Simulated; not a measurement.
# Ag2F6Rb2, r2SCAN: a self-consistent calculation at fixed positions

Program: an electronic-structure code (development build), plane waves with its own PAW datasets. The cell is strained, with displaced atoms. It was generated, and needn't be a real material.

## Input

Lengths are in Å, energies in eV and positions fractional. Keys for the starting density, mixing and convergence are left out.

```yaml
crystal:
  lattice:
    - [-3.110411, 3.109414, 4.178363]
    - [3.102515, -3.156269, 4.207604]
    - [3.154049, 3.199906, -4.213531]
  atoms:
    - { symbol: Ag, position: [0.513163, 0.023353, 0.525115] }
    - { symbol: Ag, position: [0.986188, 0.508124, 0.498651] }
    - { symbol: F, position: [0.723961, 0.23937, 0.489755] }
    - { symbol: F, position: [0.239478, 0.738467, 0.503384] }
    - { symbol: Rb, position: [0.256471, 0.256546, 0.019923] }
    - { symbol: Rb, position: [0.746073, 0.740188, 0.001728] }
    - { symbol: F, position: [0.756249, 0.224759, 0.968017] }
    - { symbol: F, position: [0.225937, 0.274744, 0.502266] }
    - { symbol: F, position: [0.27166, 0.793687, 0.048402] }
    - { symbol: F, position: [0.758143, 0.728397, 0.480636] }
kpoints:
  mp_grid: { grid: [4, 4, 4], shift: [0.5, 0.0, 0.0] }
magnetization:
  spin_polarized: false
scf:
  occupations: { method: gaussian, width: 0.0293 }
  lower_state_search: "off"
hamiltonian:
  pseudopotentials: { kind: paw }
  xc: r2scan
basis:
  ecutwfc: 500
```

## Result

- Free energy: -26625.1529 eV per cell, -2662.5153 eV per atom (its zero depends on the PAW datasets)
- Energy extrapolated to zero smearing: -26625.1519 eV per cell
- Valence electrons: 98
- k-points at the start of the run: 32
- Spin: not polarised

Electrons near each atom are the smooth valence density's integral over a sphere (radii in Å: Ag 1.40, F 0.96, Rb 1.40). The spheres may overlap, only waves up to 11 Å⁻¹ are summed, and the values aren't ionic charges.

| Atom | Electrons |
|---|---|
| Ag 1 | 18.18 |
| Ag 2 | 18.16 |
| F 3 | 6.74 |
| F 4 | 6.71 |
| Rb 5 | 7.45 |
| Rb 6 | 7.45 |
| F 7 | 6.72 |
| F 8 | 6.70 |
| F 9 | 6.69 |
| F 10 | 6.72 |

Long-wave Fourier components of the smooth valence density, as the integral over the cell of the density times exp(-iG·r), in electrons:

| h k l | d, Å | Re | Im |
|---|---|---|---|
| 0 1 -1 | 5.069 | 1.19 | -1.13 |
| 1 0 -1 | 5.019 | 0.85 | -0.11 |
| 1 0 0 | 5.014 | -0.37 | 2.69 |
| 0 1 0 | 5.010 | 0.06 | -1.65 |
| 0 0 1 | 4.473 | -31.5 | -0.14 |
| 1 -1 0 | 4.412 | -31.3 | -2.76 |
| 1 1 -1 | 4.193 | 31.2 | -4.85 |
| 1 -1 1 | 3.154 | 23.4 | 0.31 |
| 1 -1 -1 | 3.128 | 24.3 | 4.91 |
| 1 1 -2 | 3.073 | -23.2 | -0.69 |
| 0 2 -1 | 3.049 | -22.8 | 3.56 |
| 1 1 0 | 3.045 | -23.1 | 2.43 |
| 2 0 -1 | 3.029 | -22.9 | 1.69 |
| 0 1 -2 | 2.692 | -3.54 | 2.66 |

This state isn't known to be the ground state.
